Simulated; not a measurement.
# Tl3AsS3, PBE: a self-consistent calculation at fixed positions

Program: an electronic-structure code (development build), plane waves with its own PAW datasets. The cell matches entry 9011432 of the Crystallography Open Database, at 0.995 times its volume per atom.

## Input

Lengths are in Å, energies in eV and positions fractional. Keys for the starting density, mixing and convergence are left out.

```yaml
crystal:
  lattice:
    - [5.986802, 0.0, 0.0]
    - [-1.637123, 5.758609, 0.0]
    - [-1.637123, -2.167417, 5.335159]
  atoms:
    - { symbol: Tl, position: [0.9957, 0.9957, 0.6088] }
    - { symbol: Tl, position: [0.6088, 0.9957, 0.9957] }
    - { symbol: Tl, position: [0.9957, 0.6088, 0.9957] }
    - { symbol: As, position: [0.4458, 0.4458, 0.4458] }
    - { symbol: S, position: [0.431, 0.431, 0.067] }
    - { symbol: S, position: [0.067, 0.431, 0.431] }
    - { symbol: S, position: [0.431, 0.067, 0.431] }
kpoints:
  mp_grid: { grid: [4, 4, 4], shift: [0.0, 0.0, 0.0] }
magnetization:
  spin_polarized: false
scf:
  occupations: { method: fermi_dirac }
  lower_state_search: "off"
hamiltonian:
  pseudopotentials: { kind: paw }
  xc: pbe
basis:
  ecutwfc: 420
```

## Result

- Free energy: -41896.8479 eV per cell, -5985.2640 eV per atom (its zero depends on the PAW datasets)
- Energy extrapolated to zero smearing: -41896.8473 eV per cell
- Valence electrons: 72
- k-points at the start of the run: 13
- Spin: not polarised

Electrons near each atom are the smooth valence density's integral over a sphere (radii in Å: Tl 1.40, As 1.40, S 1.32). The spheres may overlap, only waves up to 11 Å⁻¹ are summed, and the values aren't ionic charges.

| Atom | Electrons |
|---|---|
| Tl 1 | 11.17 |
| Tl 2 | 11.17 |
| Tl 3 | 11.17 |
| As 4 | 14.30 |
| S 5 | 5.32 |
| S 6 | 5.32 |
| S 7 | 5.32 |

Long-wave Fourier components of the smooth valence density, as its integral over the cell times exp(-iG·r), in electrons:

| h k l | d, Å | Re | Im |
|---|---|---|---|
| 0 0 1 | 5.335 | -3.74 | -3.02 |
| 0 1 0 | 5.335 | -3.74 | -3.02 |
| 1 0 0 | 5.335 | -3.74 | -3.02 |
| 0 1 -1 | 4.777 | 6.01 | 0.00 |
| 1 0 -1 | 4.777 | 6.01 | 0.00 |
| 1 -1 0 | 4.777 | 6.01 | 0.00 |
| 1 1 -1 | 3.559 | -21.8 | 1.63 |
| 1 -1 1 | 3.559 | -21.8 | 1.63 |
| 1 -1 -1 | 3.559 | -21.8 | -1.63 |
| 0 1 1 | 3.216 | -0.36 | 18.1 |
| 1 0 1 | 3.216 | -0.36 | 18.1 |
| 1 1 0 | 3.216 | -0.36 | 18.1 |
| 2 0 -1 | 2.854 | -8.49 | -10.2 |
| 0 1 -2 | 2.854 | -8.49 | 10.2 |

This state isn't known to be the ground state.
